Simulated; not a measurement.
# Ce2Pt2Si4, r2SCAN +U: a self-consistent calculation at fixed positions

Program: an electronic-structure code (development build), plane waves with its own PAW datasets. The cell is strained, with displaced atoms. It was generated, and needn't be a real material.

## Input

Lengths are in Å, energies in eV and positions fractional. Keys for the starting density, mixing and convergence are left out.

```yaml
crystal:
  lattice:
    - [4.299292, -0.022562, 0.027814]
    - [2.193629, -8.426273, 0.0319]
    - [-0.02749, 0.009123, -4.261261]
  atoms:
    - { symbol: Ce, position: [0.132162, 0.820732, 0.791687], spin: 1.0 }
    - { symbol: Ce, position: [0.906291, 0.205682, 0.192449], spin: 1.0 }
    - { symbol: Pt, position: [0.345172, 0.373709, 0.807211] }
    - { symbol: Pt, position: [0.773464, 0.590525, 0.205376] }
    - { symbol: Si, position: [0.732704, 0.53611, 0.698288] }
    - { symbol: Si, position: [0.237665, 0.541969, 0.236323] }
    - { symbol: Si, position: [0.463501, 0.099452, 0.751651] }
    - { symbol: Si, position: [0.594454, 0.891236, 0.249374] }
kpoints:
  mp_grid: { grid: [4, 2, 4], shift: [0.5, 0.0, 0.5] }
magnetization:
  spin_polarized: true
scf:
  occupations: { method: fermi_dirac, width: 0.011 }
hamiltonian:
  pseudopotentials: { kind: paw }
  xc: r2scan
  hubbard:
    projectors: all-electron-ortho-atomic
    sites: [{ species: Ce, l: f, u_eff: 6.55 }]
basis:
  ecutwfc: 500
```

## Result

- Free energy: -40811.6916 eV per cell, -5101.4615 eV per atom (its zero depends on the PAW datasets)
- Energy extrapolated to zero smearing: -40811.6912 eV per cell
- Valence electrons: 76
- k-points at the start of the run: 16
- Spin: collinear
- Total spin moment of the cell: about 2.2 μB

Electrons near each atom are the smooth valence density's integral over a sphere (radii in Å: Ce 1.40, Pt 1.40, Si 1.40). The spheres may overlap, only waves up to 11 Å⁻¹ are summed, and the values aren't ionic charges. The spin moments are the program's own, from other spheres that don't overlap.

| Atom | Electrons | Spin moment, μB |
|---|---|---|
| Ce 1 | 9.38 | 1.01 |
| Ce 2 | 9.31 | 1.01 |
| Pt 3 | 17.35 | 0.01 |
| Pt 4 | 17.98 | 0.01 |
| Si 5 | 4.12 | 0.00 |
| Si 6 | 4.80 | 0.00 |
| Si 7 | 3.48 | 0.00 |
| Si 8 | 3.29 | 0.00 |

Long-wave Fourier components of the smooth valence density, as its integral over the cell times exp(-iG·r), in electrons:

| h k l | d, Å | Re | Im |
|---|---|---|---|
| 0 1 0 | 8.415 | -19.7 | -1.74 |
| 0 0 1 | 4.261 | 12.8 | -0.18 |
| 0 2 0 | 4.207 | -0.12 | 1.22 |
| 1 1 0 | 4.176 | -3.45 | 1.25 |
| 1 0 0 | 4.155 | 1.06 | 1.59 |
| 0 1 -1 | 3.808 | -11.0 | -5.29 |
| 0 1 1 | 3.795 | 2.06 | 1.06 |
| 1 2 0 | 3.429 | 18.5 | -2.55 |
| 1 -1 0 | 3.395 | 11.7 | -8.52 |
| 1 1 -1 | 3.003 | 20.0 | -4.38 |
| 0 2 -1 | 3.000 | 22.1 | 4.92 |
| 1 0 -1 | 2.992 | -22.6 | 7.65 |
| 0 2 1 | 2.988 | -24.3 | -2.38 |
| 1 1 1 | 2.962 | -20.4 | 6.88 |

This state isn't known to be the ground state. An open f shell has many self-consistent states, and a run often ends in a higher one.
